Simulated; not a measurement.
# RbIO3, a composed functional: a self-consistent calculation at fixed positions

Program: an electronic-structure code (development build), plane waves with its own PAW datasets. The cell is a known structure type with other elements put in, at an estimated volume. It was generated, and needn't be a real material.

## Input

Lengths are in Å, energies in eV and positions fractional. Keys for the starting density, mixing and convergence are left out.

```yaml
crystal:
  lattice:
    - [3.265461, 1.885317, 2.665397]
    - [-3.265461, 1.885317, 2.665397]
    - [0.0, -3.770633, 2.665397]
  atoms:
    - { symbol: Rb, position: [0.3119, 0.3119, 0.3119] }
    - { symbol: I, position: [0.8033, 0.8033, 0.8033] }
    - { symbol: O, position: [0.8117, 0.3986, 0.8117] }
    - { symbol: O, position: [0.8117, 0.8117, 0.3986] }
    - { symbol: O, position: [0.3986, 0.8117, 0.8117] }
kpoints:
  mp_grid: { grid: [4, 4, 4], shift: [0.5, 0.5, 0.5] }
magnetization:
  spin_polarized: false
scf:
  occupations: { method: fermi_dirac }
  lower_state_search: "off"
hamiltonian:
  pseudopotentials: { kind: paw }
  xc: { exchange: rpbe, correlation: lda }
basis:
  ecutwfc: 420
```

## Result

- Free energy: -12627.0978 eV per cell, -2525.4196 eV per atom (its zero depends on the PAW datasets)
- Energy extrapolated to zero smearing: -12627.0978 eV per cell
- Valence electrons: 44
- k-points at the start of the run: 10
- Spin: not polarised

Electrons near each atom are the smooth valence density's integral over a sphere (radii in Å: Rb 1.40, I 1.40, O 0.95). The spheres may overlap, only waves up to 11 Å⁻¹ are summed, and the values aren't ionic charges.

| Atom | Electrons |
|---|---|
| Rb 1 | 7.48 |
| I 2 | 15.66 |
| O 3 | 5.70 |
| O 4 | 5.70 |
| O 5 | 5.70 |

Long-wave Fourier components of the smooth valence density, as its integral over the cell times exp(-iG·r), in electrons:

| h k l | d, Å | Re | Im |
|---|---|---|---|
| 0 0 1 | 4.618 | 1.61 | 13.2 |
| 0 1 0 | 4.618 | 1.61 | 13.2 |
| 1 0 0 | 4.618 | 1.61 | 13.2 |
| 0 1 -1 | 3.265 | 11.7 | 0.00 |
| 1 0 -1 | 3.265 | 11.7 | 0.00 |
| 1 -1 0 | 3.265 | 11.7 | 0.00 |
| 1 1 0 | 3.265 | -12.5 | 3.84 |
| 0 1 1 | 3.265 | -12.5 | 3.84 |
| 1 0 1 | 3.265 | -12.5 | 3.84 |
| 1 1 -1 | 2.666 | -4.40 | -3.85 |
| 1 -1 1 | 2.666 | -4.40 | -3.85 |
| 1 -1 -1 | 2.666 | -4.40 | 3.85 |
| 1 1 1 | 2.665 | 8.06 | -5.09 |
| 0 0 2 | 2.309 | -11.9 | 15.4 |

This state isn't known to be the ground state.
